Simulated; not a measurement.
# Ag2Se4Al2, PBE: a self-consistent calculation at fixed positions

Program: an electronic-structure code (development build), plane waves with its own PAW datasets. The cell is strained, with displaced atoms. It was generated, and needn't be a real material.

## Input

Lengths are in Å, energies in eV and positions fractional. Keys for the starting density, mixing and convergence are left out.

```yaml
crystal:
  lattice:
    - [0.038751, 5.659596, -0.031311]
    - [5.836516, 0.038751, 0.094628]
    - [2.852237, 2.87743, -5.180772]
  atoms:
    - { symbol: Ag, position: [0.969187, 0.020881, 0.041765] }
    - { symbol: Ag, position: [0.733646, 0.238557, 0.506251] }
    - { symbol: Se, position: [0.405407, 0.415177, 0.734538] }
    - { symbol: Se, position: [0.591027, 0.097265, 0.281798] }
    - { symbol: Se, position: [0.818208, 0.782542, 0.811131] }
    - { symbol: Se, position: [0.114693, 0.593395, 0.288408] }
    - { symbol: Al, position: [0.447334, 0.484111, 0.037189] }
    - { symbol: Al, position: [0.285645, 0.756458, 0.444628] }
kpoints:
  mp_grid: { grid: [4, 4, 4], shift: [0.0, 0.0, 0.5] }
magnetization:
  spin_polarized: false
scf:
  occupations: { method: gaussian, width: 0.0281 }
  lower_state_search: "off"
hamiltonian:
  pseudopotentials: { kind: paw }
  xc: pbe
basis:
  ecutwfc: 420
```

## Result

- Free energy: -38133.9179 eV per cell, -4766.7397 eV per atom (its zero depends on the PAW datasets)
- Energy extrapolated to zero smearing: -38133.9179 eV per cell
- Valence electrons: 108
- k-points at the start of the run: 32
- Spin: not polarised

Electrons near each atom are the smooth valence density's integral over a sphere (radii in Å: Ag 1.40, Se 1.40, Al 1.40). The spheres may overlap, only waves up to 11 Å⁻¹ are summed, and the values aren't ionic charges.

| Atom | Electrons |
|---|---|
| Ag 1 | 18.27 |
| Ag 2 | 18.35 |
| Se 3 | 15.37 |
| Se 4 | 15.65 |
| Se 5 | 15.21 |
| Se 6 | 15.51 |
| Al 7 | 2.73 |
| Al 8 | 2.57 |

Long-wave Fourier components of the smooth valence density, as the integral over the cell of the density times exp(-iG·r), in electrons:

| h k l | d, Å | Re | Im |
|---|---|---|---|
| 0 0 1 | 5.210 | -2.64 | -4.77 |
| 0 1 0 | 5.163 | 6.46 | -10.6 |
| 0 1 1 | 5.021 | 10.1 | 5.04 |
| 1 0 1 | 4.997 | 13.0 | -14.4 |
| 1 0 0 | 4.950 | 5.46 | 20.4 |
| 1 1 1 | 4.090 | 2.30 | -4.65 |
| 1 -1 0 | 4.034 | -0.96 | 3.96 |
| 1 1 0 | 3.240 | 15.8 | 42.0 |
| 1 -1 1 | 3.238 | 38.6 | 43.5 |
| 1 1 2 | 3.194 | 22.6 | -49.1 |
| 1 -1 -1 | 3.143 | 30.1 | -36.3 |
| 0 1 -1 | 3.028 | 17.3 | 25.4 |
| 1 0 2 | 2.975 | 11.1 | 13.0 |
| 1 0 -1 | 2.946 | 19.6 | 1.87 |

This state isn't known to be the ground state.
